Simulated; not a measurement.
# Nb2Sb2Se2, PBE with spin-orbit coupling: a self-consistent calculation at fixed positions

Program: an electronic-structure code (development build), plane waves with its own PAW datasets. The cell is a known structure type with other elements put in, at an estimated volume. It was generated, and needn't be a real material.

## Input

Lengths are in Å, energies in eV and positions fractional. Keys for the starting density, mixing and convergence are left out.

```yaml
crystal:
  lattice:
    - [0.0, 0.0, 5.04669]
    - [3.62407, 0.0, 0.0]
    - [1.812035, 6.453608, -2.523345]
  atoms:
    - { symbol: Nb, position: [0.6188, 0.8812, 0.2376] }
    - { symbol: Nb, position: [0.3812, 0.1188, 0.7624] }
    - { symbol: Sb, position: [0.221, 0.5, 0.0] }
    - { symbol: Sb, position: [0.779, 0.5, 0.0] }
    - { symbol: Se, position: [0.211, 0.789, 0.422] }
    - { symbol: Se, position: [0.789, 0.211, 0.578] }
kpoints:
  mp_grid: { grid: [4, 5, 3], shift: [0.0, 0.0, 0.0] }
magnetization:
  noncollinear: true
  spin_orbit: true
scf:
  occupations: { method: fermi_dirac }
hamiltonian:
  pseudopotentials: { kind: paw_fr }
  xc: pbe
basis:
  ecutwfc: 420
```

## Result

- Free energy: -33018.3159 eV per cell, -5503.0527 eV per atom (its zero depends on the PAW datasets)
- Energy extrapolated to zero smearing: -33018.2643 eV per cell
- Valence electrons: 88
- k-points at the start of the run: 31
- Spin: spinor wavefunctions, with every site's spin moment under 0.01 μB

Electrons near each atom are the smooth valence density's integral over a sphere (radii in Å: Nb 1.40, Sb 1.40, Se 1.40). The spheres may overlap, only waves up to 11 Å⁻¹ are summed, and the values aren't ionic charges.

| Atom | Electrons |
|---|---|
| Nb 1 | 11.37 |
| Nb 2 | 11.37 |
| Sb 3 | 13.80 |
| Sb 4 | 13.80 |
| Se 5 | 15.06 |
| Se 6 | 15.06 |

Long-wave Fourier components of the smooth valence density, as its integral over the cell times exp(-iG·r), in electrons:

| h k l | d, Å | Re | Im |
|---|---|---|---|
| 0 0 1 | 6.454 | 2.25 | 0.00 |
| 1 0 0 | 4.700 | -3.56 | 0.00 |
| 1 0 -1 | 4.700 | -3.56 | 0.00 |
| 0 1 0 | 3.489 | -2.60 | 0.00 |
| 0 1 1 | 3.489 | -2.60 | 0.00 |
| 1 0 1 | 3.274 | -2.93 | 0.00 |
| 1 0 -2 | 3.274 | -2.93 | 0.00 |
| 0 0 2 | 3.227 | 17.2 | 0.00 |
| 1 1 0 | 2.944 | 5.02 | 0.00 |
| 1 -1 -1 | 2.944 | 5.02 | 0.00 |
| 0 1 2 | 2.772 | -37.9 | 0.00 |
| 0 1 -1 | 2.772 | -37.9 | 0.00 |
| 1 1 1 | 2.678 | -21.6 | 0.00 |
| 1 1 -1 | 2.678 | -21.6 | 0.00 |

This state isn't known to be the ground state.
